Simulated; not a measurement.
# F4S4Ce4, r2SCAN: a self-consistent calculation at fixed positions

Program: an electronic-structure code (development build), plane waves with its own PAW datasets. The cell is strained, with displaced atoms. It was generated, and needn't be a real material.

## Input

Lengths are in Å, energies in eV and positions fractional. Keys for the starting density, mixing and convergence are left out.

```yaml
crystal:
  lattice:
    - [7.761041, 0.029842, 0.008745]
    - [0.014921, 3.846035, 0.009421]
    - [0.00761, 0.016397, 6.750927]
  atoms:
    - { symbol: F, position: [0.369643, 0.237779, 0.015214] }
    - { symbol: F, position: [0.883812, 0.261578, 0.98733] }
    - { symbol: F, position: [0.14726, 0.733367, 0.01863] }
    - { symbol: F, position: [0.604728, 0.757402, 0.022219] }
    - { symbol: S, position: [0.141638, 0.247085, 0.625569] }
    - { symbol: S, position: [0.639531, 0.178832, 0.681363] }
    - { symbol: S, position: [0.379656, 0.743787, 0.345378] }
    - { symbol: S, position: [0.899547, 0.759081, 0.342856] }
    - { symbol: Ce, position: [0.118947, 0.230274, 0.180412] }
    - { symbol: Ce, position: [0.627646, 0.230461, 0.249161] }
    - { symbol: Ce, position: [0.390935, 0.69294, 0.79459] }
    - { symbol: Ce, position: [0.869706, 0.754191, 0.770997] }
kpoints:
  mp_grid: { grid: [3, 5, 3], shift: [0.0, 0.0, 0.5] }
magnetization:
  spin_polarized: false
scf:
  occupations: { method: fermi_dirac, width: 0.0107 }
  lower_state_search: standard
hamiltonian:
  pseudopotentials: { kind: paw }
  xc: r2scan
basis:
  ecutwfc: 500
```

## Result

- Free energy: -33244.7224 eV per cell, -2770.3935 eV per atom (its zero depends on the PAW datasets)
- Energy extrapolated to zero smearing: -33244.7167 eV per cell
- Valence electrons: 100
- k-points at the start of the run: 23
- Spin: not polarised

Electrons near each atom are the smooth valence density's integral over a sphere (radii in Å: F 0.96, S 1.32, Ce 1.40). The spheres may overlap, only waves up to 11 Å⁻¹ are summed, and the values aren't ionic charges.

| Atom | Electrons |
|---|---|
| F 1 | 6.82 |
| F 2 | 6.81 |
| F 3 | 6.84 |
| F 4 | 6.80 |
| S 5 | 5.39 |
| S 6 | 5.62 |
| S 7 | 5.47 |
| S 8 | 5.51 |
| Ce 9 | 9.47 |
| Ce 10 | 9.30 |
| Ce 11 | 9.35 |
| Ce 12 | 9.38 |

Long-wave Fourier components of the smooth valence density, as the integral over the cell of the density times exp(-iG·r), in electrons:

| h k l | d, Å | Re | Im |
|---|---|---|---|
| 1 0 0 | 7.761 | -1.04 | -0.90 |
| 0 0 1 | 6.751 | 22.7 | -1.59 |
| 1 0 1 | 5.099 | -2.28 | -3.45 |
| 1 0 -1 | 5.088 | 1.69 | -3.01 |
| 2 0 0 | 3.880 | 1.17 | 0.24 |
| 0 1 0 | 3.846 | 0.96 | 0.08 |
| 1 1 0 | 3.457 | -0.05 | 0.76 |
| 1 -1 0 | 3.436 | -0.30 | 4.66 |
| 0 0 2 | 3.375 | -1.42 | -2.74 |
| 2 0 1 | 3.368 | -11.2 | -1.18 |
| 2 0 -1 | 3.361 | 12.4 | 1.77 |
| 0 1 1 | 3.349 | -10.0 | -2.12 |
| 0 1 -1 | 3.335 | 7.59 | 1.36 |
| 1 0 2 | 3.098 | -2.10 | -7.24 |

This state isn't known to be the ground state. Spin polarisation was switched off, and a magnetic state may lie much lower.
